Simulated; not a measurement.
# Au3Y3In3, r2SCAN: a self-consistent calculation at fixed positions

Program: an electronic-structure code (development build), plane waves with its own PAW datasets. The cell is a slab in vacuum. It was generated, and needn't be a real material.

## Input

Lengths are in Å, energies in eV and positions fractional. Keys for the starting density, mixing and convergence are left out.

```yaml
crystal:
  lattice:
    - [7.13152, 0.0, 0.0]
    - [3.04177, 6.697835, 0.0]
    - [0.0, 0.0, 19.13546385]
  atoms:
    - { symbol: Au, position: [0.324915, 0.32979, 0.45785284] }
    - { symbol: Au, position: [0.649804, 0.663676, 0.44512469] }
    - { symbol: "Y", position: [0.585566, 0.389867, 0.55410058] }
    - { symbol: "Y", position: [0.413116, 0.005058, 0.54957691] }
    - { symbol: "Y", position: [0.004967, 0.587394, 0.55482771] }
    - { symbol: Au, position: [0.992018, 0.990177, 0.55579859] }
    - { symbol: In, position: [0.229273, 0.755872, 0.44420141] }
    - { symbol: In, position: [0.754992, 0.989466, 0.44992575] }
    - { symbol: In, position: [0.988801, 0.230679, 0.44725111] }
kpoints:
  mp_grid: { grid: [3, 3, 1], shift: [0.5, 0.5, 0.0] }
magnetization:
  spin_polarized: false
scf:
  occupations: { method: fermi_dirac }
  lower_state_search: "off"
hamiltonian:
  pseudopotentials: { kind: paw }
  xc: r2scan
efield:
  axis: 3
  dipole_correction: true
  amplitude: 0.275
basis:
  ecutwfc: 500
```

## Result

- Free energy: -67904.4338 eV per cell, -7544.9371 eV per atom (its zero depends on the PAW datasets)
- Energy extrapolated to zero smearing: -67904.2894 eV per cell
- Valence electrons: 129
- k-points at the start of the run: 5
- Spin: not polarised

Electrons near each atom are the smooth valence density's integral over a sphere (radii in Å: Au 1.40, Y 1.40, In 1.40). The spheres may overlap, only waves up to 11 Å⁻¹ are summed, and the values aren't ionic charges.

| Atom | Electrons |
|---|---|
| Au 1 | 17.95 |
| Au 2 | 17.84 |
| Y 3 | 8.77 |
| Y 4 | 8.78 |
| Y 5 | 8.74 |
| Au 6 | 17.97 |
| In 7 | 11.45 |
| In 8 | 11.55 |
| In 9 | 11.48 |

Long-wave Fourier components of the smooth valence density, as its integral over the cell times exp(-iG·r), in electrons:

| h k l | d, Å | Re | Im |
|---|---|---|---|
| 0 0 1 | 19.136 | -120 | -7.02 |
| 0 0 2 | 9.568 | 95.8 | 13.3 |
| 0 1 0 | 6.698 | 7.67 | 0.17 |
| 1 0 0 | 6.493 | 6.01 | -0.04 |
| 0 0 3 | 6.378 | -62.2 | -18.0 |
| 0 1 1 | 6.322 | -5.54 | 5.11 |
| 0 1 -1 | 6.322 | -8.61 | -4.58 |
| 1 0 1 | 6.149 | -5.03 | 5.45 |
| 1 0 -1 | 6.149 | -5.63 | -4.86 |
| 1 1 0 | 6.087 | 7.26 | 3.37 |
| 1 1 1 | 5.800 | -9.15 | 0.76 |
| 1 1 -1 | 5.800 | -3.66 | -7.68 |
| 0 1 2 | 5.487 | 2.89 | -10.3 |
| 0 1 -2 | 5.487 | 7.98 | 7.49 |

This state isn't known to be the ground state.
